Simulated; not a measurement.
# Ag2LiAlTe6, PBE: a self-consistent calculation at fixed positions

Program: an electronic-structure code (development build), plane waves with its own PAW datasets. The cell is a known structure type with other elements put in, at an estimated volume. It was generated, and needn't be a real material.

## Input

Lengths are in Å, energies in eV and positions fractional. Keys for the starting density, mixing and convergence are left out.

```yaml
crystal:
  lattice:
    - [0.0, 4.618891, 4.618891]
    - [4.618891, 0.0, 4.618891]
    - [4.618891, 4.618891, 0.0]
  atoms:
    - { symbol: Ag, position: [0.25, 0.25, 0.25] }
    - { symbol: Ag, position: [0.75, 0.75, 0.75] }
    - { symbol: Li, position: [0.5, 0.5, 0.5] }
    - { symbol: Al, position: [0.0, 0.0, 0.0] }
    - { symbol: Te, position: [0.7689, 0.2311, 0.2311] }
    - { symbol: Te, position: [0.2311, 0.7689, 0.2311] }
    - { symbol: Te, position: [0.2311, 0.7689, 0.7689] }
    - { symbol: Te, position: [0.7689, 0.2311, 0.7689] }
    - { symbol: Te, position: [0.2311, 0.2311, 0.7689] }
    - { symbol: Te, position: [0.7689, 0.7689, 0.2311] }
kpoints:
  mp_grid: { grid: [4, 4, 4], shift: [0.0, 0.0, 0.0] }
magnetization:
  spin_polarized: false
scf:
  occupations: { method: fermi_dirac, width: 0.0204 }
  lower_state_search: "off"
hamiltonian:
  pseudopotentials: { kind: paw }
  xc: pbe
basis:
  ecutwfc: 420
```

## Result

- Free energy: -57786.5868 eV per cell, -5778.6587 eV per atom (its zero depends on the PAW datasets)
- Energy extrapolated to zero smearing: -57786.5812 eV per cell
- Valence electrons: 140
- k-points at the start of the run: 8
- Spin: not polarised

Electrons near each atom are the smooth valence density's integral over a sphere (radii in Å: Ag 1.40, Li 1.40, Al 1.40, Te 1.40). The spheres may overlap, only waves up to 11 Å⁻¹ are summed, and the values aren't ionic charges.

| Atom | Electrons |
|---|---|
| Ag 1 | 17.92 |
| Ag 2 | 17.92 |
| Li 3 | 3.68 |
| Al 4 | 5.49 |
| Te 5 | 14.43 |
| Te 6 | 14.43 |
| Te 7 | 14.43 |
| Te 8 | 14.43 |
| Te 9 | 14.43 |
| Te 10 | 14.43 |

Long-wave Fourier components of the smooth valence density, as its integral over the cell times exp(-iG·r), in electrons:

| h k l | d, Å | Re | Im |
|---|---|---|---|
| 0 0 1 | 5.333 | 8.78 | 0.00 |
| 0 1 0 | 5.333 | 8.78 | 0.00 |
| 1 0 0 | 5.333 | 8.78 | 0.00 |
| 1 1 1 | 5.333 | 8.78 | 0.00 |
| 0 1 1 | 4.619 | -1.98 | 0.00 |
| 1 0 1 | 4.619 | -1.98 | 0.00 |
| 1 1 0 | 4.619 | -1.98 | 0.00 |
| 0 1 -1 | 3.266 | 10.7 | 0.00 |
| 1 0 -1 | 3.266 | 10.7 | 0.00 |
| 1 1 2 | 3.266 | 10.7 | 0.00 |
| 1 2 1 | 3.266 | 10.7 | 0.00 |
| 1 -1 0 | 3.266 | 10.7 | 0.00 |
| 2 1 1 | 3.266 | 10.7 | 0.00 |
| 0 1 2 | 2.785 | -3.23 | 0.00 |

This state isn't known to be the ground state.
